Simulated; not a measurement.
# Re4Mg4Ba2, PBE: a self-consistent calculation at fixed positions

Program: an electronic-structure code (development build), plane waves with its own PAW datasets. The cell is a known structure type with other elements put in, then strained and with its atoms displaced. It was generated, and needn't be a real material.

## Input

Lengths are in Å, energies in eV and positions fractional. Keys for the starting density, mixing and convergence are left out.

```yaml
crystal:
  lattice:
    - [4.613924, 0.099092, 0.025764]
    - [0.099092, 4.424946, -0.057381]
    - [0.0624, -0.138977, 11.047197]
  atoms:
    - { symbol: Re, position: [0.965396, 0.512067, 0.866056] }
    - { symbol: Re, position: [0.473618, 0.010522, 0.153886] }
    - { symbol: Mg, position: [0.967373, 0.027464, 0.990849] }
    - { symbol: Mg, position: [0.496863, 0.489309, 0.998782] }
    - { symbol: Mg, position: [0.987045, 0.495946, 0.628008] }
    - { symbol: Mg, position: [0.461385, 0.990784, 0.352342] }
    - { symbol: Ba, position: [0.996238, 0.501081, 0.249009] }
    - { symbol: Ba, position: [0.462592, 0.014658, 0.731698] }
    - { symbol: Re, position: [0.017433, 0.966603, 0.499354] }
    - { symbol: Re, position: [0.505978, 0.49325, 0.509915] }
kpoints:
  mp_grid: { grid: [4, 4, 2], shift: [0.5, 0.0, 0.5] }
magnetization:
  spin_polarized: false
scf:
  occupations: { method: fermi_dirac }
  lower_state_search: "off"
hamiltonian:
  pseudopotentials: { kind: paw }
  xc: pbe
basis:
  ecutwfc: 420
```

## Result

- Free energy: -63052.6630 eV per cell, -6305.2663 eV per atom (its zero depends on the PAW datasets)
- Energy extrapolated to zero smearing: -63052.3737 eV per cell
- Valence electrons: 120
- k-points at the start of the run: 16
- Spin: not polarised

Electrons near each atom are the smooth valence density's integral over a sphere (radii in Å: Re 1.40, Mg 1.40, Ba 1.40). The spheres may overlap, only waves up to 11 Å⁻¹ are summed, and the values aren't ionic charges.

| Atom | Electrons |
|---|---|
| Re 1 | 13.56 |
| Re 2 | 13.61 |
| Mg 3 | 9.21 |
| Mg 4 | 9.18 |
| Mg 5 | 9.51 |
| Mg 6 | 9.69 |
| Ba 7 | 7.46 |
| Ba 8 | 7.46 |
| Re 9 | 13.38 |
| Re 10 | 13.35 |

Long-wave Fourier components of the smooth valence density, as its integral over the cell times exp(-iG·r), in electrons:

| h k l | d, Å | Re | Im |
|---|---|---|---|
| 0 0 1 | 11.044 | -5.09 | -0.48 |
| 0 0 2 | 5.522 | 19.8 | -1.62 |
| 1 0 0 | 4.610 | 0.03 | -1.32 |
| 0 1 0 | 4.421 | -0.37 | -0.23 |
| 1 0 1 | 4.273 | -3.42 | 21.6 |
| 1 0 -1 | 4.236 | 4.63 | -14.1 |
| 0 1 -1 | 4.141 | -0.85 | 15.0 |
| 0 1 1 | 4.068 | -0.86 | -22.3 |
| 0 0 3 | 3.681 | -7.37 | 9.52 |
| 1 0 2 | 3.560 | 2.25 | 9.00 |
| 1 0 -2 | 3.518 | 5.28 | -3.98 |
| 0 1 -2 | 3.495 | -2.48 | 2.64 |
| 0 1 2 | 3.408 | -6.17 | -2.05 |
| 1 1 0 | 3.264 | -7.61 | -4.01 |

This state isn't known to be the ground state.
